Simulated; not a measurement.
# CuCl2F2H4, a composed functional: a self-consistent calculation at fixed positions

Program: an electronic-structure code (development build), plane waves with its own PAW datasets. The cell is a known structure type with other elements put in, at an estimated volume. It was generated, and needn't be a real material.

## Input

Lengths are in Å, energies in eV and positions fractional. Keys for the starting density, mixing and convergence are left out.

```yaml
crystal:
  lattice:
    - [3.69585194, 4.26591042, 0.0]
    - [3.69585194, -4.26591042, 0.0]
    - [0.54198579, 0.0, -3.59219947]
  atoms:
    - { symbol: Cu, position: [0.0, 0.0, 0.0] }
    - { symbol: Cl, position: [0.23723, 0.23723, 0.4412] }
    - { symbol: Cl, position: [0.76277, 0.76277, 0.5588] }
    - { symbol: F, position: [0.2342, 0.7658, 0.0] }
    - { symbol: F, position: [0.7658, 0.2342, 0.0] }
    - { symbol: H, position: [0.40955, 0.80195, 0.977] }
    - { symbol: H, position: [0.19805, 0.59045, 0.023] }
    - { symbol: H, position: [0.59045, 0.19805, 0.023] }
    - { symbol: H, position: [0.80195, 0.40955, 0.977] }
kpoints:
  mp_grid: { grid: [3, 3, 5], shift: [0.0, 0.0, 0.0] }
magnetization:
  spin_polarized: false
scf:
  occupations: { method: fermi_dirac }
  lower_state_search: "off"
hamiltonian:
  pseudopotentials: { kind: paw }
  xc: { exchange: { slater: 0.52, b88: 0.48 }, correlation: vwn5 }
basis:
  ecutwfc: 420
```

## Result

- Free energy: -10423.3606 eV per cell, -1158.1512 eV per atom (its zero depends on the PAW datasets)
- Energy extrapolated to zero smearing: -10423.3344 eV per cell
- Valence electrons: 51
- k-points at the start of the run: 16
- Spin: not polarised

Electrons near each atom are the smooth valence density's integral over a sphere (radii in Å: Cu 1.40, Cl 1.28, F 0.96, H 0.66). The spheres may overlap, only waves up to 11 Å⁻¹ are summed, and the values aren't ionic charges.

| Atom | Electrons |
|---|---|
| Cu 1 | 18.62 |
| Cl 2 | 6.21 |
| Cl 3 | 6.21 |
| F 4 | 6.94 |
| F 5 | 6.94 |
| H 6 | 0.97 |
| H 7 | 0.97 |
| H 8 | 0.97 |
| H 9 | 0.97 |

Long-wave Fourier components of the smooth valence density, as its integral over the cell times exp(-iG·r), in electrons:

| h k l | d, Å | Re | Im |
|---|---|---|---|
| 0 1 0 | 5.551 | 18.8 | 0.00 |
| 1 0 0 | 5.551 | 18.8 | 0.00 |
| 1 -1 0 | 4.266 | 12.7 | 0.00 |
| 1 1 0 | 3.655 | 19.0 | 0.00 |
| 0 0 1 | 3.592 | 21.1 | 0.00 |
| 0 1 1 | 3.185 | 12.2 | 0.00 |
| 1 0 1 | 3.185 | 12.2 | 0.00 |
| 0 1 -1 | 2.871 | 16.9 | 0.00 |
| 1 0 -1 | 2.871 | 16.9 | 0.00 |
| 1 1 1 | 2.777 | 30.3 | 0.00 |
| 0 2 0 | 2.775 | -2.37 | 0.00 |
| 2 0 0 | 2.775 | -2.37 | 0.00 |
| 1 -1 1 | 2.748 | -2.92 | 0.00 |
| 1 -1 -1 | 2.748 | -2.92 | 0.00 |

This state isn't known to be the ground state.
